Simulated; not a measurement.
# Li2Cu2Au, r2SCAN: a self-consistent calculation at fixed positions

Program: an electronic-structure code (development build), plane waves with its own PAW datasets. The cell is a known structure type with other elements put in, then strained and with its atoms displaced. It was generated, and needn't be a real material.

## Input

Lengths are in Å, energies in eV and positions fractional. Keys for the starting density, mixing and convergence are left out.

```yaml
crystal:
  lattice:
    - [-0.000117, 3.029545, -4.5e-05]
    - [3.874293, -0.00015, 0.000961]
    - [1.935854, 1.514772, -4.971202]
  atoms:
    - { symbol: Li, position: [0.723836, 0.710449, 0.557618] }
    - { symbol: Li, position: [0.274265, 0.280569, 0.427194] }
    - { symbol: Cu, position: [0.642815, 0.135231, 0.716817] }
    - { symbol: Cu, position: [0.349128, 0.8512, 0.301715] }
    - { symbol: Au, position: [0.000633, 0.007919, 0.995037] }
kpoints:
  mp_grid: { grid: [6, 5, 4], shift: [0.5, 0.0, 0.0] }
magnetization:
  spin_polarized: false
scf:
  occupations: { method: fermi_dirac }
  lower_state_search: "off"
hamiltonian:
  pseudopotentials: { kind: paw }
  xc: r2scan
basis:
  ecutwfc: 500
```

## Result

- Free energy: -26828.4091 eV per cell, -5365.6818 eV per atom (its zero depends on the PAW datasets)
- Energy extrapolated to zero smearing: -26828.3947 eV per cell
- Valence electrons: 63
- k-points at the start of the run: 60
- Spin: not polarised

Electrons near each atom are the smooth valence density's integral over a sphere (radii in Å: Li 1.40, Cu 1.40, Au 1.40). The spheres may overlap, only waves up to 11 Å⁻¹ are summed, and the values aren't ionic charges.

| Atom | Electrons |
|---|---|
| Li 1 | 4.45 |
| Li 2 | 4.21 |
| Cu 3 | 20.19 |
| Cu 4 | 19.74 |
| Au 5 | 18.89 |

Long-wave Fourier components of the smooth valence density, as its integral over the cell times exp(-iG·r), in electrons:

| h k l | d, Å | Re | Im |
|---|---|---|---|
| 0 0 1 | 4.972 | 2.27 | 0.81 |
| 0 1 0 | 3.611 | 32.2 | 0.15 |
| 0 1 1 | 3.609 | 31.0 | -0.60 |
| 1 0 1 | 2.898 | -6.99 | 0.84 |
| 1 0 0 | 2.898 | -6.47 | -0.49 |
| 0 1 -1 | 2.519 | -12.7 | -3.28 |
| 0 1 2 | 2.518 | -13.3 | 2.20 |
| 0 0 2 | 2.486 | -10.6 | 3.46 |
| 1 -1 0 | 2.387 | -13.4 | 0.79 |
| 1 1 1 | 2.386 | -13.4 | -0.19 |
| 1 0 2 | 2.236 | 33.0 | -1.40 |
| 1 0 -1 | 2.236 | 32.9 | 1.55 |
| 1 -1 1 | 2.152 | 10.8 | 0.11 |
| 1 1 0 | 2.152 | 10.9 | -0.12 |

This state isn't known to be the ground state.
